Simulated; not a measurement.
# Fe2Sc6C8, r2SCAN: a self-consistent calculation at fixed positions

Program: an electronic-structure code (development build), plane waves with its own PAW datasets. The cell is a slab in vacuum. It was generated, and needn't be a real material.

## Input

Lengths are in Å, energies in eV and positions fractional. Keys for the starting density, mixing and convergence are left out.

```yaml
crystal:
  lattice:
    - [6.726085, 0.0, 0.0]
    - [-1.586098, -4.145158, 0.0]
    - [0.0, 0.0, 23.16646918]
  atoms:
    - { symbol: Fe, position: [0.057768, 0.019305, 0.39027464] }
    - { symbol: Fe, position: [0.175695, 0.093126, 0.52604025] }
    - { symbol: Sc, position: [0.094256, 0.593767, 0.46363735] }
    - { symbol: Sc, position: [0.245994, 0.648291, 0.59783037] }
    - { symbol: Sc, position: [0.748174, 0.87666, 0.4846494] }
    - { symbol: Sc, position: [0.900293, 0.01372, 0.6330904] }
    - { symbol: Sc, position: [0.4508, 0.263803, 0.43527972] }
    - { symbol: Sc, position: [0.606149, 0.313271, 0.57291158] }
    - { symbol: C, position: [0.272809, 0.436706, 0.37284032] }
    - { symbol: C, position: [0.423985, 0.542004, 0.51084768] }
    - { symbol: C, position: [0.264488, 0.781504, 0.3669096] }
    - { symbol: C, position: [0.414996, 0.897233, 0.51169106] }
    - { symbol: C, position: [0.808165, 0.531646, 0.40941397] }
    - { symbol: C, position: [0.953489, 0.688796, 0.54351754] }
    - { symbol: C, position: [0.789051, 0.238931, 0.40196541] }
    - { symbol: C, position: [0.939963, 0.293839, 0.54618068] }
kpoints:
  mp_grid: { grid: [3, 4, 1], shift: [0.5, 0.5, 0.0] }
magnetization:
  spin_polarized: false
scf:
  occupations: { method: fermi_dirac }
  lower_state_search: "off"
hamiltonian:
  pseudopotentials: { kind: paw }
  xc: r2scan
efield:
  axis: 3
  dipole_correction: true
  amplitude: -0.129
basis:
  ecutwfc: 500
```

## Result

- Free energy: -23823.3933 eV per cell, -1488.9621 eV per atom (its zero depends on the PAW datasets)
- Energy extrapolated to zero smearing: -23823.1863 eV per cell
- Valence electrons: 130
- k-points at the start of the run: 6
- Spin: not polarised

Electrons near each atom are the smooth valence density's integral over a sphere (radii in Å: Fe 1.40, Sc 1.40, C 1.06). The spheres may overlap, only waves up to 11 Å⁻¹ are summed, and the values aren't ionic charges.

| Atom | Electrons |
|---|---|
| Fe 1 | 15.84 |
| Fe 2 | 16.39 |
| Sc 3 | 10.01 |
| Sc 4 | 9.57 |
| Sc 5 | 9.85 |
| Sc 6 | 9.38 |
| Sc 7 | 9.89 |
| Sc 8 | 9.64 |
| C 9 | 3.79 |
| C 10 | 3.98 |
| C 11 | 3.60 |
| C 12 | 3.95 |
| C 13 | 4.33 |
| C 14 | 3.91 |
| C 15 | 4.20 |
| C 16 | 3.84 |

Long-wave Fourier components of the smooth valence density, as its integral over the cell times exp(-iG·r), in electrons:

| h k l | d, Å | Re | Im |
|---|---|---|---|
| 0 0 1 | 23.166 | -113 | -3.66 |
| 0 0 2 | 11.583 | 70.0 | 5.54 |
| 0 0 3 | 7.722 | -23.1 | -4.09 |
| 1 0 0 | 6.282 | 21.2 | -16.6 |
| 1 0 1 | 6.063 | -21.9 | 11.9 |
| 1 0 -1 | 6.063 | -10.9 | 17.0 |
| 0 0 4 | 5.792 | -8.59 | -0.88 |
| 1 0 2 | 5.522 | 11.0 | -4.56 |
| 1 0 -2 | 5.522 | -1.02 | -14.0 |
| 1 0 3 | 4.873 | 5.58 | -1.81 |
| 1 0 -3 | 4.873 | 6.60 | 9.17 |
| 0 0 5 | 4.633 | 17.4 | 7.57 |
| 1 0 4 | 4.258 | -18.0 | 3.28 |
| 1 0 -4 | 4.258 | -3.16 | -3.70 |

This state isn't known to be the ground state.
